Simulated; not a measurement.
# Pt4Al2Na4, a composed functional: a self-consistent calculation at fixed positions

Program: an electronic-structure code (development build), plane waves with its own PAW datasets. The cell is a known structure type with other elements put in, at an estimated volume. It was generated, and needn't be a real material.

## Input

Lengths are in Å, energies in eV and positions fractional. Keys for the starting density, mixing and convergence are left out.

```yaml
crystal:
  lattice:
    - [4.70393, 2.754563, 0.0]
    - [4.70393, -2.754563, 0.0]
    - [1.528297, 0.0, -7.259204]
  atoms:
    - { symbol: Pt, position: [0.26294, 0.99504, 0.99585] }
    - { symbol: Pt, position: [0.00496, 0.73706, 0.50415] }
    - { symbol: Pt, position: [0.73706, 0.00496, 0.00415] }
    - { symbol: Pt, position: [0.99504, 0.26294, 0.49585] }
    - { symbol: Al, position: [0.1086, 0.8914, 0.75] }
    - { symbol: Al, position: [0.8914, 0.1086, 0.25] }
    - { symbol: Na, position: [0.48166, 0.21886, 0.64868] }
    - { symbol: Na, position: [0.78114, 0.51834, 0.85132] }
    - { symbol: Na, position: [0.51834, 0.78114, 0.35132] }
    - { symbol: Na, position: [0.21886, 0.48166, 0.14868] }
kpoints:
  mp_grid: { grid: [4, 4, 3], shift: [0.5, 0.5, 0.0] }
magnetization:
  spin_polarized: false
scf:
  occupations: { method: fermi_dirac }
  lower_state_search: "off"
hamiltonian:
  pseudopotentials: { kind: paw }
  xc: { exchange: r2scan, correlation: pbesol }
basis:
  ecutwfc: 500
```

## Result

- Free energy: -57252.6230 eV per cell, -5725.2623 eV per atom (its zero depends on the PAW datasets)
- Energy extrapolated to zero smearing: -57252.5579 eV per cell
- Valence electrons: 114
- k-points at the start of the run: 16
- Spin: not polarised

Electrons near each atom are the smooth valence density's integral over a sphere (radii in Å: Pt 1.40, Al 1.40, Na 1.40). The spheres may overlap, only waves up to 11 Å⁻¹ are summed, and the values aren't ionic charges.

| Atom | Electrons |
|---|---|
| Pt 1 | 17.18 |
| Pt 2 | 17.18 |
| Pt 3 | 17.18 |
| Pt 4 | 17.18 |
| Al 5 | 2.60 |
| Al 6 | 2.60 |
| Na 7 | 8.42 |
| Na 8 | 8.42 |
| Na 9 | 8.42 |
| Na 10 | 8.42 |

Long-wave Fourier components of the smooth valence density, as its integral over the cell times exp(-iG·r), in electrons:

| h k l | d, Å | Re | Im |
|---|---|---|---|
| 0 1 0 | 4.727 | 17.0 | 0.00 |
| 1 0 0 | 4.727 | 17.0 | 0.00 |
| 1 1 0 | 4.603 | -9.28 | 0.00 |
| 0 1 1 | 4.168 | 27.4 | 0.00 |
| 1 0 1 | 4.168 | -27.4 | 0.00 |
| 0 1 -1 | 3.783 | 9.77 | 0.00 |
| 1 0 -1 | 3.783 | -9.77 | 0.00 |
| 0 0 2 | 3.630 | 40.7 | 0.00 |
| 1 1 2 | 3.187 | 26.5 | 0.00 |
| 0 1 2 | 3.038 | 9.66 | 0.00 |
| 1 0 2 | 3.038 | 9.66 | 0.00 |
| 1 -1 0 | 2.755 | -6.23 | 0.00 |
| 0 1 -2 | 2.742 | 33.1 | 0.00 |
| 1 0 -2 | 2.742 | 33.1 | 0.00 |

This state isn't known to be the ground state.
